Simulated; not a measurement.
# Ni2Be4, a composed functional: a self-consistent calculation at fixed positions

Program: an electronic-structure code (development build), plane waves with its own PAW datasets. The cell is a known structure type with other elements put in, at an estimated volume. It was generated, and needn't be a real material.

## Input

Lengths are in Å, energies in eV and positions fractional. Keys for the starting density, mixing and convergence are left out.

```yaml
crystal:
  lattice:
    - [2.69559117, 2.37759086, 0.0]
    - [2.69559117, -2.37759086, 0.0]
    - [-2.35271893, 0.0, -4.14849182]
  atoms:
    - { symbol: Ni, position: [0.0, 0.0, 0.0], spin: 2.0 }
    - { symbol: Ni, position: [0.5, 0.5, 0.5], spin: -2.0 }
    - { symbol: Be, position: [0.3139, 0.5837, 0.8363] }
    - { symbol: Be, position: [0.9163, 0.1861, 0.6637] }
    - { symbol: Be, position: [0.6861, 0.4163, 0.1637] }
    - { symbol: Be, position: [0.0837, 0.8139, 0.3363] }
kpoints:
  mp_grid: { grid: [3, 3, 3], shift: [0, 0, 0] }
magnetization:
  spin_polarized: true
scf:
  occupations: { method: gaussian, width: 0.1476 }
hamiltonian:
  pseudopotentials: { kind: paw }
  xc:
    exchange: pbe
    correlation: pbe
    exx: { coeff: 0.242, omega: 0.126 }
basis:
  ecutwfc: 420
```

## Result

The hybrid ran on the mesh above. Its free energy and density were then corrected to a 5×5×4 mesh, by adding the change that a PBE run showed between the two meshes.

- Free energy: -12039.6744 eV per cell, -2006.6124 eV per atom (its zero depends on the PAW datasets)
- Valence electrons: 44
- k-points at the start of the run: 14
- Spin: collinear
- Total spin moment of the cell: about 0.1 μB

Electrons near each atom are the smooth valence density's integral over a sphere (radii in Å: Ni 1.38, Be 1.31). The spheres may overlap, only waves up to 11 Å⁻¹ are summed, and the values aren't ionic charges. The spin moments are the program's own, from other spheres that don't overlap.

| Atom | Electrons | Spin moment, μB |
|---|---|---|
| Ni 1 | 18.40 | 0.01 |
| Ni 2 | 18.40 | -0.01 |
| Be 3 | 3.01 | 0.01 |
| Be 4 | 3.01 | 0.01 |
| Be 5 | 3.01 | 0.01 |
| Be 6 | 3.01 | 0.01 |

Long-wave Fourier components of the smooth valence density, as its integral over the cell times exp(-iG·r), in electrons:

| h k l | d, Å | Re | Im |
|---|---|---|---|
| 1 0 0 | 3.339 | 0.73 | 0.00 |
| 0 1 0 | 3.339 | -0.74 | 0.00 |
| 0 1 -1 | 3.209 | 26.8 | 0.00 |
| 1 0 -1 | 3.209 | 26.8 | 0.00 |
| 1 -1 0 | 2.378 | 23.8 | 0.00 |
| 1 1 0 | 2.345 | 24.5 | 0.00 |
| 0 1 1 | 2.244 | 23.0 | 0.00 |
| 1 0 1 | 2.244 | 23.0 | 0.00 |
| 1 1 -2 | 2.175 | 22.5 | 0.00 |
| 0 1 -2 | 2.129 | 0.27 | 0.00 |
| 1 0 -2 | 2.129 | -0.28 | 0.00 |
| 0 0 2 | 2.074 | 21.5 | 0.00 |
| 1 -1 1 | 2.063 | -0.16 | 0.00 |
| 1 -1 -1 | 2.063 | 0.16 | 0.00 |

This state isn't known to be the ground state.
